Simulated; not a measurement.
# Nb4P4S4, PBE: a self-consistent calculation at fixed positions

Program: an electronic-structure code (development build), plane waves with its own PAW datasets. The cell is strained, with displaced atoms. It was generated, and needn't be a real material.

## Input

Lengths are in Å, energies in eV and positions fractional. Keys for the starting density, mixing and convergence are left out.

```yaml
crystal:
  lattice:
    - [0.003803, 0.00331, 4.837807]
    - [7.039493, -0.021903, 0.005535]
    - [1.73905, 6.066329, -2.413358]
  atoms:
    - { symbol: Nb, position: [0.585027, 0.467447, 0.239942] }
    - { symbol: Nb, position: [0.665768, 0.923287, 0.289731] }
    - { symbol: Nb, position: [0.375712, 0.081535, 0.747009] }
    - { symbol: Nb, position: [0.338623, 0.593425, 0.767563] }
    - { symbol: P, position: [0.21719, 0.236698, 0.01258] }
    - { symbol: P, position: [0.28082, 0.708286, 0.009882] }
    - { symbol: P, position: [0.747191, 0.280658, 0.972199] }
    - { symbol: P, position: [0.771736, 0.736825, 0.013919] }
    - { symbol: S, position: [0.229078, 0.403632, 0.447971] }
    - { symbol: S, position: [0.190247, 0.880502, 0.439091] }
    - { symbol: S, position: [0.732255, 0.112457, 0.555855] }
    - { symbol: S, position: [0.890282, 0.612466, 0.612239] }
kpoints:
  mp_grid: { grid: [4, 3, 3], shift: [0.0, 0.5, 0.0] }
magnetization:
  spin_polarized: false
scf:
  occupations: { method: fermi_dirac }
  lower_state_search: "off"
hamiltonian:
  pseudopotentials: { kind: paw }
  xc: pbe
basis:
  ecutwfc: 420
```

## Result

- Free energy: -24843.8590 eV per cell, -2070.3216 eV per atom (its zero depends on the PAW datasets)
- Energy extrapolated to zero smearing: -24843.7588 eV per cell
- Valence electrons: 96
- k-points at the start of the run: 19
- Spin: not polarised

Electrons near each atom are the smooth valence density's integral over a sphere (radii in Å: Nb 1.40, P 1.39, S 1.32). The spheres may overlap, only waves up to 11 Å⁻¹ are summed, and the values aren't ionic charges.

| Atom | Electrons |
|---|---|
| Nb 1 | 11.63 |
| Nb 2 | 11.32 |
| Nb 3 | 11.23 |
| Nb 4 | 12.23 |
| P 5 | 4.65 |
| P 6 | 5.62 |
| P 7 | 4.68 |
| P 8 | 4.73 |
| S 9 | 5.38 |
| S 10 | 5.52 |
| S 11 | 5.44 |
| S 12 | 5.80 |

Long-wave Fourier components of the smooth valence density, as its integral over the cell times exp(-iG·r), in electrons:

| h k l | d, Å | Re | Im |
|---|---|---|---|
| 0 1 0 | 6.772 | -3.00 | 4.18 |
| 0 0 1 | 6.073 | -2.99 | 1.55 |
| 0 1 1 | 5.296 | -3.64 | 0.05 |
| 1 0 0 | 4.497 | -19.4 | -2.89 |
| 1 0 -1 | 4.492 | -24.0 | -3.01 |
| 0 1 -1 | 4.010 | -6.61 | -0.75 |
| 1 1 0 | 3.936 | -0.17 | 6.58 |
| 1 -1 -1 | 3.929 | -0.07 | 10.4 |
| 1 1 -1 | 3.583 | 3.81 | -2.66 |
| 1 -1 0 | 3.582 | 0.64 | 2.28 |
| 0 2 0 | 3.386 | 12.2 | -5.62 |
| 0 2 1 | 3.375 | 16.8 | -7.69 |
| 1 0 1 | 3.107 | 13.4 | 0.81 |
| 0 1 2 | 3.105 | -0.37 | 0.37 |

This state isn't known to be the ground state.
